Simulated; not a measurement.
# Se4SnCdCu2, r2SCAN: a self-consistent calculation at fixed positions

Program: an electronic-structure code (development build), plane waves with its own PAW datasets. The cell is strained, with displaced atoms. It was generated, and needn't be a real material.

## Input

Lengths are in Å, energies in eV and positions fractional. Keys for the starting density, mixing and convergence are left out.

```yaml
crystal:
  lattice:
    - [0.091765, 6.024964, 0.089535]
    - [6.012407, 0.091765, -0.10527]
    - [3.154979, 2.970852, -5.760563]
  atoms:
    - { symbol: Se, position: [0.394983, 0.415638, 0.712365] }
    - { symbol: Se, position: [0.586639, 0.100176, 0.29539] }
    - { symbol: Se, position: [0.862739, 0.833519, 0.75341] }
    - { symbol: Se, position: [0.107294, 0.588239, 0.28276] }
    - { symbol: Sn, position: [0.489744, 0.501904, 0.004042] }
    - { symbol: Cd, position: [0.010117, 0.982313, 0.997924] }
    - { symbol: Cu, position: [0.726746, 0.23714, 0.49828] }
    - { symbol: Cu, position: [0.245151, 0.736527, 0.535322] }
kpoints:
  mp_grid: { grid: [4, 4, 3], shift: [0.5, 0.0, 0.0] }
magnetization:
  spin_polarized: false
scf:
  occupations: { method: fermi_dirac, width: 0.0143 }
  lower_state_search: "off"
hamiltonian:
  pseudopotentials: { kind: paw }
  xc: r2scan
basis:
  ecutwfc: 500
```

## Result

- Free energy: -49484.7008 eV per cell, -6185.5876 eV per atom (its zero depends on the PAW datasets)
- Energy extrapolated to zero smearing: -49484.7008 eV per cell
- Valence electrons: 136
- k-points at the start of the run: 24
- Spin: not polarised

Electrons near each atom are the smooth valence density's integral over a sphere (radii in Å: Se 1.40, Sn 1.40, Cd 1.40, Cu 1.40). The spheres may overlap, only waves up to 11 Å⁻¹ are summed, and the values aren't ionic charges.

| Atom | Electrons |
|---|---|
| Se 1 | 15.18 |
| Se 2 | 15.09 |
| Se 3 | 15.15 |
| Se 4 | 15.07 |
| Sn 5 | 12.25 |
| Cd 6 | 18.61 |
| Cu 7 | 18.42 |
| Cu 8 | 18.68 |

Long-wave Fourier components of the smooth valence density, as its integral over the cell times exp(-iG·r), in electrons:

| h k l | d, Å | Re | Im |
|---|---|---|---|
| 0 0 1 | 5.748 | -15.3 | 4.03 |
| 0 1 1 | 5.405 | -1.82 | 1.45 |
| 1 0 0 | 5.402 | 0.97 | -1.43 |
| 1 0 1 | 5.267 | 12.0 | -0.30 |
| 0 1 0 | 5.247 | 0.16 | 6.16 |
| 1 1 1 | 4.321 | -5.60 | 0.17 |
| 1 -1 0 | 4.188 | -7.19 | -2.42 |
| 1 -1 -1 | 3.462 | 56.1 | -44.8 |
| 1 1 2 | 3.460 | 54.8 | -46.8 |
| 1 1 0 | 3.447 | 45.8 | 50.7 |
| 1 -1 1 | 3.312 | 56.8 | 39.6 |
| 0 1 2 | 3.285 | 14.8 | 2.84 |
| 1 0 -1 | 3.279 | 10.3 | 0.13 |
| 1 0 2 | 3.188 | -6.23 | 2.23 |

This state isn't known to be the ground state.
